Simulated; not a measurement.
# Eu4F12, r2SCAN: a self-consistent calculation at fixed positions

Program: an electronic-structure code (development build), plane waves with its own PAW datasets. The cell is a slab in vacuum. It was generated, and needn't be a real material.

## Input

Lengths are in Å, energies in eV and positions fractional. Keys for the starting density, mixing and convergence are left out.

```yaml
crystal:
  lattice:
    - [6.504889, 0.0, 0.0]
    - [0.153574, -4.309125, 0.0]
    - [0.0, 0.0, 14.581495]
  atoms:
    - { symbol: Eu, position: [0.347711, 0.047355, 0.116093] }
    - { symbol: Eu, position: [0.097091, 0.53023, 0.389839] }
    - { symbol: Eu, position: [0.822706, 0.488422, 0.130261] }
    - { symbol: Eu, position: [0.596538, 0.944655, 0.37712] }
    - { symbol: F, position: [0.521953, 0.544468, 0.126039] }
    - { symbol: F, position: [0.993559, 0.092021, 0.376858] }
    - { symbol: F, position: [0.009696, 0.911078, 0.129392] }
    - { symbol: F, position: [0.472553, 0.416991, 0.383717] }
    - { symbol: F, position: [0.169103, 0.364736, 0.033114] }
    - { symbol: F, position: [0.312212, 0.899158, 0.470927] }
    - { symbol: F, position: [0.656525, 0.081086, 0.217929] }
    - { symbol: F, position: [0.830386, 0.608454, 0.277006] }
    - { symbol: F, position: [0.821269, 0.587756, 0.472029] }
    - { symbol: F, position: [0.65538, 0.137039, 0.032701] }
    - { symbol: F, position: [0.300822, 0.897229, 0.272065] }
    - { symbol: F, position: [0.146624, 0.384642, 0.215748] }
kpoints:
  mp_grid: { grid: [3, 4, 1], shift: [0.0, 0.5, 0.0] }
magnetization:
  spin_polarized: false
scf:
  occupations: { method: methfessel_paxton, width: 0.175 }
hamiltonian:
  pseudopotentials: { kind: paw }
  xc: r2scan
basis:
  ecutwfc: 500
```

## Result

- Free energy: -44837.1269 eV per cell, -2802.3204 eV per atom (its zero depends on the PAW datasets)
- Energy extrapolated to zero smearing: -44837.1643 eV per cell
- Valence electrons: 152
- k-points at the start of the run: 6
- Spin: not polarised

Electrons near each atom are the smooth valence density's integral over a sphere (radii in Å: Eu 1.40, F 0.96). The spheres may overlap, only waves up to 11 Å⁻¹ are summed, and the values aren't ionic charges.

| Atom | Electrons |
|---|---|
| Eu 1 | 14.58 |
| Eu 2 | 14.68 |
| Eu 3 | 14.76 |
| Eu 4 | 14.47 |
| F 5 | 6.84 |
| F 6 | 6.79 |
| F 7 | 6.76 |
| F 8 | 6.77 |
| F 9 | 6.73 |
| F 10 | 6.72 |
| F 11 | 6.74 |
| F 12 | 6.77 |
| F 13 | 6.74 |
| F 14 | 6.72 |
| F 15 | 6.72 |
| F 16 | 6.73 |

Long-wave Fourier components of the smooth valence density, as its integral over the cell times exp(-iG·r), in electrons:

| h k l | d, Å | Re | Im |
|---|---|---|---|
| 0 0 1 | 14.582 | -0.68 | -96.9 |
| 0 0 2 | 7.291 | 3.89 | -2.30 |
| 1 0 0 | 6.501 | -0.34 | -0.09 |
| 1 0 1 | 5.937 | -1.99 | 0.98 |
| 1 0 -1 | 5.937 | -4.48 | 1.64 |
| 0 0 3 | 4.861 | -6.31 | -50.0 |
| 1 0 2 | 4.852 | 0.37 | -1.11 |
| 1 0 -2 | 4.852 | -3.85 | -5.34 |
| 0 1 0 | 4.309 | -1.32 | -1.59 |
| 0 1 1 | 4.133 | 1.92 | -18.5 |
| 0 1 -1 | 4.133 | 1.26 | -18.9 |
| 1 0 3 | 3.893 | -4.31 | 0.73 |
| 1 0 -3 | 3.893 | 0.54 | -4.50 |
| 0 1 2 | 3.710 | -11.7 | -2.99 |

This state isn't known to be the ground state.
